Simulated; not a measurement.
# TaS2Pb, r2SCAN: a self-consistent calculation at fixed positions

Program: an electronic-structure code (development build), plane waves with its own PAW datasets. The cell is a known structure type with other elements put in, at an estimated volume. It was generated, and needn't be a real material.

## Input

Lengths are in Å, energies in eV and positions fractional. Keys for the starting density, mixing and convergence are left out.

```yaml
crystal:
  lattice:
    - [3.356625, 0.0, 0.0]
    - [-1.678312, 2.906925, 0.0]
    - [0.0, 0.0, 9.123384]
  atoms:
    - { symbol: Ta, position: [0.3333, 0.6667, 0.5] }
    - { symbol: S, position: [0.0, 0.0, 0.31] }
    - { symbol: S, position: [0.0, 0.0, 0.69] }
    - { symbol: Pb, position: [0.0, 0.0, 0.0] }
kpoints:
  mp_grid: { grid: [6, 6, 2], shift: [0.0, 0.0, 0.0] }
magnetization:
  spin_polarized: false
scf:
  occupations: { method: fermi_dirac }
  lower_state_search: "off"
hamiltonian:
  pseudopotentials: { kind: paw }
  xc: r2scan
basis:
  ecutwfc: 500
```

## Result

- Free energy: -23680.3724 eV per cell, -5920.0931 eV per atom (its zero depends on the PAW datasets)
- Energy extrapolated to zero smearing: -23680.3445 eV per cell
- Valence electrons: 39
- k-points at the start of the run: 26
- Spin: not polarised

Electrons near each atom are the smooth valence density's integral over a sphere (radii in Å: Ta 1.40, S 1.32, Pb 1.40). The spheres may overlap, only waves up to 11 Å⁻¹ are summed, and the values aren't ionic charges.

| Atom | Electrons |
|---|---|
| Ta 1 | 11.01 |
| S 2 | 5.40 |
| S 3 | 5.40 |
| Pb 4 | 11.97 |

Long-wave Fourier components of the smooth valence density, as the integral over the cell of the density times exp(-iG·r), in electrons:

| h k l | d, Å | Re | Im |
|---|---|---|---|
| 0 0 1 | 9.123 | -3.09 | 0.00 |
| 0 0 2 | 4.562 | 13.5 | 0.00 |
| 0 0 3 | 3.041 | 6.03 | 0.00 |
| 0 1 0 | 2.907 | 8.99 | 5.39 |
| 1 0 0 | 2.907 | 8.99 | -5.39 |
| 1 -1 0 | 2.907 | 8.99 | 5.39 |
| 0 1 1 | 2.770 | 8.10 | -5.06 |
| 0 1 -1 | 2.770 | 8.10 | -5.06 |
| 1 0 1 | 2.770 | 8.10 | 5.06 |
| 1 0 -1 | 2.770 | 8.10 | 5.06 |
| 1 -1 1 | 2.770 | 8.10 | -5.05 |
| 1 -1 -1 | 2.770 | 8.10 | -5.05 |
| 0 1 2 | 2.451 | 0.96 | 4.23 |
| 0 1 -2 | 2.451 | 0.96 | 4.23 |

This state isn't known to be the ground state.
